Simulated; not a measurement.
# I4La4, r2SCAN: a self-consistent calculation at fixed positions

Program: an electronic-structure code (development build), plane waves with its own PAW datasets. The cell is strained, with displaced atoms. It was generated, and needn't be a real material.

## Input

Lengths are in Å, energies in eV and positions fractional. Keys for the starting density, mixing and convergence are left out.

```yaml
crystal:
  lattice:
    - [5.573797, 3.544047, 0.002544]
    - [-1.775452, 3.401188, -0.085123]
    - [3.78297, -0.108969, 9.74905]
  atoms:
    - { symbol: I, position: [0.996738, 0.6306, 0.237944] }
    - { symbol: I, position: [0.569775, 0.018756, 0.259906] }
    - { symbol: I, position: [0.416372, 0.814691, 0.751069] }
    - { symbol: I, position: [0.922988, 0.402056, 0.778035] }
    - { symbol: La, position: [0.986794, 0.115887, 0.015182] }
    - { symbol: La, position: [0.465487, 0.633371, 0.024841] }
    - { symbol: La, position: [0.238874, 0.761634, 0.466315] }
    - { symbol: La, position: [0.679444, 0.267132, 0.517532] }
kpoints:
  mp_grid: { grid: [3, 5, 2], shift: [0.5, 0.5, 0.5] }
magnetization:
  spin_polarized: false
scf:
  occupations: { method: fermi_dirac, width: 0.0187 }
  lower_state_search: "off"
hamiltonian:
  pseudopotentials: { kind: paw }
  xc: r2scan
basis:
  ecutwfc: 500
```

## Result

- Free energy: -55176.9464 eV per cell, -6897.1183 eV per atom (its zero depends on the PAW datasets)
- Energy extrapolated to zero smearing: -55176.9442 eV per cell
- Valence electrons: 112
- k-points at the start of the run: 15
- Spin: not polarised

Electrons near each atom are the smooth valence density's integral over a sphere (radii in Å: I 1.40, La 1.40). The spheres may overlap, only waves up to 11 Å⁻¹ are summed, and the values aren't ionic charges.

| Atom | Electrons |
|---|---|
| I 1 | 15.34 |
| I 2 | 15.35 |
| I 3 | 15.26 |
| I 4 | 15.21 |
| La 5 | 8.42 |
| La 6 | 8.32 |
| La 7 | 8.29 |
| La 8 | 8.36 |

Long-wave Fourier components of the smooth valence density, as its integral over the cell times exp(-iG·r), in electrons:

| h k l | d, Å | Re | Im |
|---|---|---|---|
| 0 0 1 | 9.698 | 3.26 | -3.58 |
| 1 0 1 | 6.239 | 11.9 | -0.97 |
| 1 0 0 | 6.225 | -1.18 | 4.11 |
| 0 0 2 | 4.849 | -25.8 | 2.35 |
| 1 0 2 | 4.620 | -1.82 | -4.03 |
| 1 0 -1 | 4.604 | 2.41 | 1.51 |
| 0 1 -1 | 3.780 | -7.53 | 8.69 |
| 0 1 0 | 3.717 | -1.07 | 11.7 |
| 1 1 0 | 3.433 | -3.94 | -11.4 |
| 0 1 -2 | 3.354 | 0.02 | -11.0 |
| 1 0 3 | 3.347 | -17.5 | -0.54 |
| 1 0 -2 | 3.337 | -2.56 | -6.32 |
| 2 0 1 | 3.291 | -8.28 | 2.15 |
| 1 1 -1 | 3.275 | -35.2 | -20.2 |

This state isn't known to be the ground state.
